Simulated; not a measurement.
# PdCs2I6Zn, a composed functional: a self-consistent calculation at fixed positions

Program: an electronic-structure code (development build), plane waves with its own PAW datasets. The cell is a crystal's, with a point defect. It was generated, and needn't be a real material.

## Input

Lengths are in Å, energies in eV and positions fractional. Keys for the starting density, mixing and convergence are left out.

```yaml
crystal:
  lattice:
    - [-4.569453, 4.575564, 4.667892]
    - [4.563486, -4.618659, 4.704004]
    - [4.509508, 4.558714, -4.709807]
  atoms:
    - { symbol: Pd, position: [0.999519, 0.993698, 0.998202] }
    - { symbol: Cs, position: [0.762473, 0.251343, 0.493302] }
    - { symbol: Cs, position: [0.266759, 0.79652, 0.510983] }
    - { symbol: I, position: [0.826048, 0.815157, 0.604885] }
    - { symbol: I, position: [0.807339, 0.20856, 0.998667] }
    - { symbol: I, position: [0.199882, 0.186332, 0.384686] }
    - { symbol: I, position: [0.229335, 0.822573, 0.023425] }
    - { symbol: I, position: [0.65123, 0.617484, 0.995774] }
    - { symbol: I, position: [0.336121, 0.346437, 0.995612] }
    - { symbol: Zn, position: [0.886869, 0.917255, 0.307903] }
kpoints:
  mp_grid: { grid: [2, 2, 2], shift: [0, 0, 0] }
magnetization:
  spin_polarized: false
scf:
  occupations: { method: gaussian, width: 0.1162 }
hamiltonian:
  pseudopotentials: { kind: paw }
  xc:
    exchange: pbe
    correlation: pbe
    exx: [{ coeff: 0.377, omega: 0.933 }, { coeff: 0.031 }]
basis:
  ecutwfc: 420
```

## Result

The hybrid ran on the mesh above. Its free energy and density were then corrected to a 3×3×3 mesh, by adding the change that a PBE run showed between the two meshes.

- Free energy: -66768.6978 eV per cell, -6676.8698 eV per atom (its zero depends on the PAW datasets)
- Valence electrons: 150
- k-points at the start of the run: 8
- Spin: not polarised

Electrons near each atom are the smooth valence density's integral over a sphere (radii in Å: Pd 1.40, Cs 1.40, I 1.40, Zn 1.40). The spheres may overlap, only waves up to 11 Å⁻¹ are summed, and the values aren't ionic charges.

| Atom | Electrons |
|---|---|
| Pd 1 | 17.53 |
| Cs 2 | 6.68 |
| Cs 3 | 6.68 |
| I 4 | 15.14 |
| I 5 | 15.12 |
| I 6 | 15.24 |
| I 7 | 15.15 |
| I 8 | 15.21 |
| I 9 | 15.11 |
| Zn 10 | 11.47 |

Long-wave Fourier components of the smooth valence density, as its integral over the cell times exp(-iG·r), in electrons:

| h k l | d, Å | Re | Im |
|---|---|---|---|
| 0 1 -1 | 6.571 | 3.79 | 5.05 |
| 1 0 -1 | 6.523 | 7.86 | 3.28 |
| 0 1 0 | 6.514 | 30.3 | 2.43 |
| 1 0 0 | 6.511 | 26.7 | 4.63 |
| 1 -1 0 | 6.479 | 48.1 | -3.35 |
| 0 0 1 | 6.395 | 35.9 | -11.7 |
| 1 1 -1 | 4.686 | 40.2 | -4.99 |
| 1 -1 1 | 4.567 | 6.17 | -8.01 |
| 1 -1 -1 | 4.536 | 5.07 | 7.02 |
| 0 2 -1 | 3.807 | 13.9 | 0.96 |
| 1 1 -2 | 3.793 | 23.1 | -9.50 |
| 2 0 -1 | 3.787 | 6.73 | -5.25 |
| 1 -2 1 | 3.768 | -20.5 | -5.28 |
| 1 1 0 | 3.766 | 25.0 | 2.76 |

This state isn't known to be the ground state.
